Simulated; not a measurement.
# As4Si2Zn2, r2SCAN with spin-orbit coupling: a self-consistent calculation at fixed positions

Program: an electronic-structure code (development build), plane waves with its own PAW datasets. The cell is a known structure type with other elements put in, then strained and with its atoms displaced. It was generated, and needn't be a real material.

## Input

Lengths are in Å, energies in eV and positions fractional. Keys for the starting density, mixing and convergence are left out.

```yaml
crystal:
  lattice:
    - [0.004823, 5.63481, 0.007318]
    - [5.636807, 0.004823, 0.010388]
    - [2.810602, 2.812621, -5.519732]
  atoms:
    - { symbol: As, position: [0.37571, 0.420346, 0.718194] }
    - { symbol: As, position: [0.637497, 0.132321, 0.230326] }
    - { symbol: As, position: [0.855996, 0.863814, 0.758286] }
    - { symbol: As, position: [0.154034, 0.612884, 0.258451] }
    - { symbol: Si, position: [0.528518, 0.511149, 0.983807] }
    - { symbol: Si, position: [0.257156, 0.763305, 0.485687] }
    - { symbol: Zn, position: [0.0123, 0.025235, 0.995007] }
    - { symbol: Zn, position: [0.740926, 0.238964, 0.506053] }
kpoints:
  mp_grid: { grid: [4, 4, 3], shift: [0.5, 0.5, 0.5] }
magnetization:
  noncollinear: true
  spin_orbit: true
scf:
  occupations: { method: gaussian, width: 0.0783 }
hamiltonian:
  pseudopotentials: { kind: paw_fr }
  xc: r2scan
basis:
  ecutwfc: 500
```

## Result

- Free energy: -27372.5178 eV per cell, -3421.5647 eV per atom (its zero depends on the PAW datasets)
- Energy extrapolated to zero smearing: -27372.5178 eV per cell
- Valence electrons: 92
- k-points at the start of the run: 24
- Spin: spinor wavefunctions, with every site's spin moment under 0.01 μB

Electrons near each atom are the smooth valence density's integral over a sphere (radii in Å: As 1.40, Si 1.40, Zn 1.40). The spheres may overlap, only waves up to 11 Å⁻¹ are summed, and the values aren't ionic charges.

| Atom | Electrons |
|---|---|
| As 1 | 14.32 |
| As 2 | 14.32 |
| As 3 | 14.34 |
| As 4 | 14.25 |
| Si 5 | 3.47 |
| Si 6 | 3.50 |
| Zn 7 | 11.34 |
| Zn 8 | 11.36 |

Long-wave Fourier components of the smooth valence density, as the integral over the cell of the density times exp(-iG·r), in electrons:

| h k l | d, Å | Re | Im |
|---|---|---|---|
| 0 0 1 | 5.529 | -1.00 | 0.59 |
| 0 1 0 | 5.029 | 4.76 | -6.93 |
| 1 0 0 | 5.026 | 4.98 | 7.77 |
| 1 0 1 | 5.015 | 6.72 | -4.14 |
| 0 1 1 | 5.014 | 7.09 | 5.17 |
| 1 1 1 | 3.989 | -0.17 | -5.45 |
| 1 -1 0 | 3.982 | -0.11 | 7.85 |
| 1 1 0 | 3.241 | 23.2 | 40.3 |
| 1 -1 1 | 3.232 | 17.3 | 41.3 |
| 1 -1 -1 | 3.230 | 18.1 | -41.6 |
| 1 1 2 | 3.228 | 21.0 | -42.9 |
| 0 1 -1 | 3.090 | 13.5 | 7.35 |
| 1 0 -1 | 3.088 | 10.8 | -4.84 |
| 1 0 2 | 3.081 | 8.07 | 12.6 |

This state isn't known to be the ground state.
